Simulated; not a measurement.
# Ca4Sb2Zn10, r2SCAN: a self-consistent calculation at fixed positions

Program: an electronic-structure code (development build), plane waves with its own PAW datasets. The cell is a known structure type with other elements put in, at an estimated volume. It was generated, and needn't be a real material.

## Input

Lengths are in Å, energies in eV and positions fractional. Keys for the starting density, mixing and convergence are left out.

```yaml
crystal:
  lattice:
    - [4.425948, 0.0, 0.0]
    - [2.212974, -8.180133, 0.0]
    - [0.0, 0.0, -8.912236]
  atoms:
    - { symbol: Ca, position: [0.7941, 0.4118, 0.75] }
    - { symbol: Ca, position: [0.2059, 0.5882, 0.25] }
    - { symbol: Ca, position: [0.0, 0.0, 0.0] }
    - { symbol: Ca, position: [0.0, 0.0, 0.5] }
    - { symbol: Sb, position: [0.44414, 0.11172, 0.75] }
    - { symbol: Sb, position: [0.55586, 0.88828, 0.25] }
    - { symbol: Zn, position: [0.18537, 0.62926, 0.89151] }
    - { symbol: Zn, position: [0.81463, 0.37074, 0.39151] }
    - { symbol: Zn, position: [0.81463, 0.37074, 0.10849] }
    - { symbol: Zn, position: [0.18537, 0.62926, 0.60849] }
    - { symbol: Zn, position: [0.34295, 0.3141, 0.98612] }
    - { symbol: Zn, position: [0.65705, 0.6859, 0.48612] }
    - { symbol: Zn, position: [0.65705, 0.6859, 0.01388] }
    - { symbol: Zn, position: [0.34295, 0.3141, 0.51388] }
    - { symbol: Zn, position: [0.60411, 0.79178, 0.75] }
    - { symbol: Zn, position: [0.39589, 0.20822, 0.25] }
kpoints:
  mp_grid: { grid: [4, 3, 2], shift: [0.5, 0.5, 0.0] }
magnetization:
  spin_polarized: false
scf:
  occupations: { method: fermi_dirac }
  lower_state_search: "off"
hamiltonian:
  pseudopotentials: { kind: paw }
  xc: r2scan
basis:
  ecutwfc: 500
```

## Result

- Free energy: -53548.9947 eV per cell, -3346.8122 eV per atom (its zero depends on the PAW datasets)
- Energy extrapolated to zero smearing: -53548.9117 eV per cell
- Valence electrons: 190
- k-points at the start of the run: 12
- Spin: not polarised

Electrons near each atom are the smooth valence density's integral over a sphere (radii in Å: Ca 1.40, Sb 1.40, Zn 1.40). The spheres may overlap, only waves up to 11 Å⁻¹ are summed, and the values aren't ionic charges.

| Atom | Electrons |
|---|---|
| Ca 1 | 8.54 |
| Ca 2 | 8.54 |
| Ca 3 | 8.39 |
| Ca 4 | 8.39 |
| Sb 5 | 13.29 |
| Sb 6 | 13.29 |
| Zn 7 | 11.39 |
| Zn 8 | 11.39 |
| Zn 9 | 11.39 |
| Zn 10 | 11.39 |
| Zn 11 | 11.42 |
| Zn 12 | 11.42 |
| Zn 13 | 11.42 |
| Zn 14 | 11.42 |
| Zn 15 | 11.32 |
| Zn 16 | 11.32 |

Long-wave Fourier components of the smooth valence density, as its integral over the cell times exp(-iG·r), in electrons:

| h k l | d, Å | Re | Im |
|---|---|---|---|
| 0 1 0 | 8.180 | -19.5 | 0.00 |
| 0 1 1 | 6.027 | -11.9 | 0.00 |
| 0 1 -1 | 6.027 | 11.9 | 0.00 |
| 0 0 2 | 4.456 | 4.61 | 0.00 |
| 1 0 0 | 4.272 | -25.0 | 0.00 |
| 1 1 0 | 4.272 | -25.0 | 0.00 |
| 0 2 0 | 4.090 | -22.2 | 0.00 |
| 0 1 2 | 3.913 | -16.7 | 0.00 |
| 0 1 -2 | 3.913 | -16.7 | 0.00 |
| 1 0 1 | 3.853 | 7.74 | 0.00 |
| 1 0 -1 | 3.853 | -7.74 | 0.00 |
| 1 1 1 | 3.853 | -7.74 | 0.00 |
| 1 1 -1 | 3.853 | 7.74 | 0.00 |
| 0 2 1 | 3.717 | 20.9 | 0.00 |

This state isn't known to be the ground state.
